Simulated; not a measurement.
# Si4Sr8, a composed functional: a self-consistent calculation at fixed positions

Program: an electronic-structure code (development build), plane waves with its own PAW datasets. The cell is a known structure type with other elements put in, then strained and with its atoms displaced. It was generated, and needn't be a real material.

## Input

Lengths are in Å, energies in eV and positions fractional. Keys for the starting density, mixing and convergence are left out.

```yaml
crystal:
  lattice:
    - [8.160051, 0.072031, 0.001393]
    - [0.043922, 5.092288, -0.037328]
    - [0.001576, -0.069236, 9.295278]
  atoms:
    - { symbol: Si, position: [0.277126, 0.226831, 0.391902] }
    - { symbol: Si, position: [0.237298, 0.738913, 0.910472] }
    - { symbol: Si, position: [0.77996, 0.273333, 0.096946] }
    - { symbol: Si, position: [0.721543, 0.713699, 0.603103] }
    - { symbol: Sr, position: [0.988284, 0.231053, 0.679703] }
    - { symbol: Sr, position: [0.482475, 0.819814, 0.168898] }
    - { symbol: Sr, position: [0.523424, 0.249362, 0.810993] }
    - { symbol: Sr, position: [0.966286, 0.731981, 0.32675] }
    - { symbol: Sr, position: [0.182238, 0.238611, 0.06757] }
    - { symbol: Sr, position: [0.349702, 0.746797, 0.571558] }
    - { symbol: Sr, position: [0.648985, 0.210308, 0.447035] }
    - { symbol: Sr, position: [0.868186, 0.766545, 0.930687] }
kpoints:
  mp_grid: { grid: [3, 4, 2], shift: [0.5, 0.5, 0.0] }
magnetization:
  spin_polarized: false
scf:
  occupations: { method: fermi_dirac, width: 0.0153 }
  lower_state_search: "off"
hamiltonian:
  pseudopotentials: { kind: paw }
  xc: { exchange: { b88: 0.16, slater: 0.84 }, correlation: lyp }
basis:
  ecutwfc: 420
```

## Result

- Free energy: -29817.1411 eV per cell, -2484.7618 eV per atom (its zero depends on the PAW datasets)
- Energy extrapolated to zero smearing: -29817.1411 eV per cell
- Valence electrons: 96
- k-points at the start of the run: 12
- Spin: not polarised

Electrons near each atom are the smooth valence density's integral over a sphere (radii in Å: Si 1.40, Sr 1.40). The spheres may overlap, only waves up to 11 Å⁻¹ are summed, and the values aren't ionic charges.

| Atom | Electrons |
|---|---|
| Si 1 | 3.09 |
| Si 2 | 3.15 |
| Si 3 | 3.05 |
| Si 4 | 3.17 |
| Sr 5 | 8.01 |
| Sr 6 | 8.03 |
| Sr 7 | 8.02 |
| Sr 8 | 7.99 |
| Sr 9 | 8.13 |
| Sr 10 | 8.11 |
| Sr 11 | 8.15 |
| Sr 12 | 8.12 |

Long-wave Fourier components of the smooth valence density, as its integral over the cell times exp(-iG·r), in electrons:

| h k l | d, Å | Re | Im |
|---|---|---|---|
| 0 0 1 | 9.294 | -0.15 | 1.46 |
| 1 0 0 | 8.159 | -1.16 | 1.15 |
| 1 0 1 | 6.133 | 2.58 | -2.61 |
| 1 0 -1 | 6.130 | 6.23 | -2.82 |
| 0 1 0 | 5.091 | 5.20 | -0.47 |
| 0 0 2 | 4.647 | 5.17 | -1.82 |
| 0 1 -1 | 4.493 | -6.25 | 2.36 |
| 0 1 1 | 4.438 | 7.73 | -1.65 |
| 1 1 0 | 4.354 | -2.54 | 1.84 |
| 1 -1 0 | 4.286 | -3.39 | -1.80 |
| 2 0 0 | 4.080 | 6.95 | 4.90 |
| 1 0 2 | 4.039 | -8.98 | 1.48 |
| 1 0 -2 | 4.037 | 8.03 | -4.20 |
| 1 1 -1 | 3.961 | -10.1 | -6.99 |

This state isn't known to be the ground state.
